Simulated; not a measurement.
# Sb2Mn2O8, a composed functional: a self-consistent calculation at fixed positions

Program: an electronic-structure code (development build), plane waves with its own PAW datasets. The cell is a known structure type with other elements put in, at an estimated volume. It was generated, and needn't be a real material.

## Input

Lengths are in Å, energies in eV and positions fractional. Keys for the starting density, mixing and convergence are left out.

```yaml
crystal:
  lattice:
    - [-3.58770647, 3.58770647, 3.23448747]
    - [3.58770647, -3.58770647, 3.23448747]
    - [3.58770647, 3.58770647, -3.23448747]
  atoms:
    - { symbol: Sb, position: [0.875, 0.125, 0.75] }
    - { symbol: Sb, position: [0.125, 0.875, 0.25] }
    - { symbol: Mn, position: [0.625, 0.375, 0.25] }
    - { symbol: Mn, position: [0.375, 0.625, 0.75] }
    - { symbol: O, position: [0.28, 0.208, 0.072] }
    - { symbol: O, position: [0.208, 0.636, 0.928] }
    - { symbol: O, position: [0.636, 0.208, 0.428] }
    - { symbol: O, position: [0.208, 0.28, 0.572] }
    - { symbol: O, position: [0.72, 0.792, 0.928] }
    - { symbol: O, position: [0.792, 0.72, 0.428] }
    - { symbol: O, position: [0.364, 0.792, 0.572] }
    - { symbol: O, position: [0.792, 0.364, 0.072] }
kpoints:
  mp_grid: { grid: [4, 4, 4], shift: [0.0, 0.0, 0.0] }
magnetization:
  spin_polarized: false
scf:
  occupations: { method: tetrahedron }
  lower_state_search: "off"
hamiltonian:
  pseudopotentials: { kind: paw }
  xc: { exchange: { pbe: 0.86, b88: 0.14 }, correlation: pbesol }
basis:
  ecutwfc: 420
```

## Result

- Free energy: -25348.7382 eV per cell, -2112.3948 eV per atom (its zero depends on the PAW datasets)
- Valence electrons: 108
- k-points at the start of the run: 13
- Spin: not polarised

Electrons near each atom are the smooth valence density's integral over a sphere (radii in Å: Sb 1.40, Mn 1.40, O 0.95). The spheres may overlap, only waves up to 11 Å⁻¹ are summed, and the values aren't ionic charges.

| Atom | Electrons |
|---|---|
| Sb 1 | 12.68 |
| Sb 2 | 12.68 |
| Mn 3 | 17.53 |
| Mn 4 | 17.53 |
| O 5 | 5.68 |
| O 6 | 5.68 |
| O 7 | 5.68 |
| O 8 | 5.68 |
| O 9 | 5.68 |
| O 10 | 5.68 |
| O 11 | 5.68 |
| O 12 | 5.68 |

Long-wave Fourier components of the smooth valence density, as its integral over the cell times exp(-iG·r), in electrons:

| h k l | d, Å | Re | Im |
|---|---|---|---|
| 1 0 0 | 4.805 | -4.88 | 0.00 |
| 0 1 0 | 4.805 | -4.88 | 0.00 |
| 0 1 -1 | 4.805 | 4.88 | 0.00 |
| 1 0 -1 | 4.805 | -4.88 | 0.00 |
| 1 -1 1 | 3.588 | -49.5 | 0.00 |
| 1 -1 -1 | 3.588 | 49.5 | 0.00 |
| 1 0 1 | 2.875 | 12.2 | 0.00 |
| 0 1 1 | 2.875 | -12.2 | 0.00 |
| 0 1 -2 | 2.875 | 12.2 | 0.00 |
| 1 0 -2 | 2.875 | 12.2 | 0.00 |
| 1 -2 0 | 2.875 | 12.2 | 0.00 |
| 1 -2 1 | 2.875 | 12.2 | 0.00 |
| 2 -1 0 | 2.875 | 12.2 | 0.00 |
| 2 -1 -1 | 2.875 | -12.2 | 0.00 |

This state isn't known to be the ground state.
